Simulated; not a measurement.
# Ir6Si6Sm3, PBE: a self-consistent calculation at fixed positions

Program: an electronic-structure code (development build), plane waves with its own PAW datasets. The cell is a slab in vacuum. It was generated, and needn't be a real material.

## Input

Lengths are in Å, energies in eV and positions fractional. Keys for the starting density, mixing and convergence are left out.

```yaml
crystal:
  lattice:
    - [5.668655, 0.0, 0.0]
    - [-0.070847, -5.957561, 0.0]
    - [0.0, 0.0, 16.161718]
  atoms:
    - { symbol: Ir, position: [0.47981, 0.374128, 0.079124] }
    - { symbol: Ir, position: [0.021731, 0.159076, 0.225235] }
    - { symbol: Ir, position: [0.492424, 0.916394, 0.387082] }
    - { symbol: Ir, position: [0.013146, 0.357089, 0.089239] }
    - { symbol: Ir, position: [0.482549, 0.171047, 0.239738] }
    - { symbol: Ir, position: [0.051299, 0.927128, 0.395321] }
    - { symbol: Si, position: [0.775884, 0.706977, 0.035482] }
    - { symbol: Si, position: [0.290968, 0.480124, 0.19618] }
    - { symbol: Si, position: [0.754411, 0.241323, 0.356011] }
    - { symbol: Si, position: [0.74543, 0.074573, 0.117498] }
    - { symbol: Si, position: [0.251793, 0.840878, 0.274843] }
    - { symbol: Si, position: [0.784224, 0.598037, 0.425085] }
    - { symbol: Sm, position: [0.235505, 0.86733, 0.082698] }
    - { symbol: Sm, position: [0.731224, 0.648819, 0.233987] }
    - { symbol: Sm, position: [0.258798, 0.440697, 0.400122] }
kpoints:
  mp_grid: { grid: [3, 3, 1], shift: [0.0, 0.0, 0.0] }
magnetization:
  spin_polarized: false
scf:
  occupations: { method: fermi_dirac }
  lower_state_search: "off"
hamiltonian:
  pseudopotentials: { kind: paw }
  xc: pbe
basis:
  ecutwfc: 420
```

## Result

- Free energy: -100151.9369 eV per cell, -6676.7958 eV per atom (its zero depends on the PAW datasets)
- Energy extrapolated to zero smearing: -100150.6705 eV per cell
- Valence electrons: 174
- k-points at the start of the run: 5
- Spin: not polarised

Electrons near each atom are the smooth valence density's integral over a sphere (radii in Å: Ir 1.40, Si 1.40, Sm 1.40). The spheres may overlap, only waves up to 11 Å⁻¹ are summed, and the values aren't ionic charges.

| Atom | Electrons |
|---|---|
| Ir 1 | 16.03 |
| Ir 2 | 16.24 |
| Ir 3 | 16.08 |
| Ir 4 | 16.15 |
| Ir 5 | 16.28 |
| Ir 6 | 16.02 |
| Si 7 | 3.16 |
| Si 8 | 4.29 |
| Si 9 | 3.62 |
| Si 10 | 3.93 |
| Si 11 | 4.13 |
| Si 12 | 3.36 |
| Sm 13 | 13.71 |
| Sm 14 | 13.74 |
| Sm 15 | 13.69 |

Long-wave Fourier components of the smooth valence density, as its integral over the cell times exp(-iG·r), in electrons:

| h k l | d, Å | Re | Im |
|---|---|---|---|
| 0 0 1 | 16.162 | 10.5 | -119 |
| 0 0 2 | 8.081 | -12.5 | -4.91 |
| 0 1 0 | 5.958 | 8.34 | -15.3 |
| 1 0 0 | 5.668 | -1.44 | -19.1 |
| 0 1 1 | 5.590 | -30.7 | -27.4 |
| 0 1 -1 | 5.590 | -2.12 | -7.28 |
| 0 0 3 | 5.387 | 5.22 | -43.4 |
| 1 0 1 | 5.349 | -6.79 | 3.81 |
| 1 0 -1 | 5.349 | 10.8 | -0.31 |
| 0 1 2 | 4.795 | -31.9 | 29.1 |
| 0 1 -2 | 4.795 | 10.4 | -7.45 |
| 1 0 2 | 4.641 | 6.75 | -18.0 |
| 1 0 -2 | 4.641 | -0.25 | -8.62 |
| 1 -1 0 | 4.131 | 9.61 | -6.05 |

This state isn't known to be the ground state.
